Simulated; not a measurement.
# CaTe6Ni, PBE +U: a self-consistent calculation at fixed positions

Program: an electronic-structure code (development build), plane waves with its own PAW datasets. The cell is a known structure type with other elements put in, at an estimated volume. It was generated, and needn't be a real material.

## Input

Lengths are in Å, energies in eV and positions fractional. Keys for the starting density, mixing and convergence are left out.

```yaml
crystal:
  lattice:
    - [3.742781, 2.16089, 6.111934]
    - [-3.742781, 2.16089, 6.111934]
    - [-3.742781, -6.482684, 0.0]
  atoms:
    - { symbol: Ca, position: [0.0, 0.5, 0.5] }
    - { symbol: Te, position: [0.468, 0.724, 0.234] }
    - { symbol: Te, position: [0.958, 0.234, 0.724] }
    - { symbol: Te, position: [0.958, 0.234, 0.234] }
    - { symbol: Te, position: [0.532, 0.276, 0.766] }
    - { symbol: Te, position: [0.042, 0.766, 0.766] }
    - { symbol: Te, position: [0.042, 0.766, 0.276] }
    - { symbol: Ni, position: [0.0, 0.0, 0.0] }
kpoints:
  mp_grid: { grid: [4, 3, 3], shift: [0.0, 0.5, 0.5] }
magnetization:
  spin_polarized: true
  magnetic_field: 2.77
scf:
  occupations: { method: fermi_dirac }
hamiltonian:
  pseudopotentials: { kind: paw }
  xc: pbe
  hubbard:
    projectors: all-electron-ortho-atomic
    sites: [{ species: Ni, l: d, u: 2.95, j: 0.88 }]
basis:
  ecutwfc: 420
```

## Result

- Free energy: -49534.0778 eV per cell, -6191.7597 eV per atom (its zero depends on the PAW datasets)
- Energy extrapolated to zero smearing: -49533.9479 eV per cell
- Valence electrons: 124
- k-points at the start of the run: 19
- Spin: collinear, with every site's spin moment under 0.01 μB

Electrons near each atom are the smooth valence density's integral over a sphere (radii in Å: Ca 1.40, Te 1.40, Ni 1.38). The spheres may overlap, only waves up to 11 Å⁻¹ are summed, and the values aren't ionic charges.

| Atom | Electrons |
|---|---|
| Ca 1 | 8.78 |
| Te 2 | 14.04 |
| Te 3 | 14.04 |
| Te 4 | 14.04 |
| Te 5 | 14.04 |
| Te 6 | 14.04 |
| Te 7 | 14.04 |
| Ni 8 | 18.09 |

Eigenvalues of the Hubbard occupation matrices (spin up; spin down):

- Ni 8 3d: 0.76 0.76 0.98 0.98 0.98; 0.76 0.76 0.98 0.98 0.98

Long-wave Fourier components of the smooth valence density, as its integral over the cell times exp(-iG·r), in electrons:

| h k l | d, Å | Re | Im |
|---|---|---|---|
| 1 0 -1 | 6.112 | 9.36 | 0.00 |
| 0 0 1 | 6.112 | 9.36 | 0.00 |
| 0 1 0 | 6.112 | 9.36 | 0.00 |
| 1 1 0 | 6.112 | 37.7 | 0.00 |
| 1 0 0 | 5.293 | 49.0 | 0.00 |
| 0 1 1 | 5.293 | 49.0 | 0.00 |
| 1 1 -1 | 5.293 | 49.0 | 0.00 |
| 1 0 -2 | 3.743 | -0.39 | 0.00 |
| 1 -1 -1 | 3.743 | -0.40 | 0.00 |
| 0 1 -1 | 3.743 | -0.40 | 0.00 |
| 1 1 1 | 3.743 | 0.98 | 0.00 |
| 2 1 -1 | 3.743 | 0.98 | 0.00 |
| 1 2 0 | 3.743 | 0.98 | 0.00 |
| 1 1 -2 | 3.192 | 1.10 | 0.00 |

This state isn't known to be the ground state.
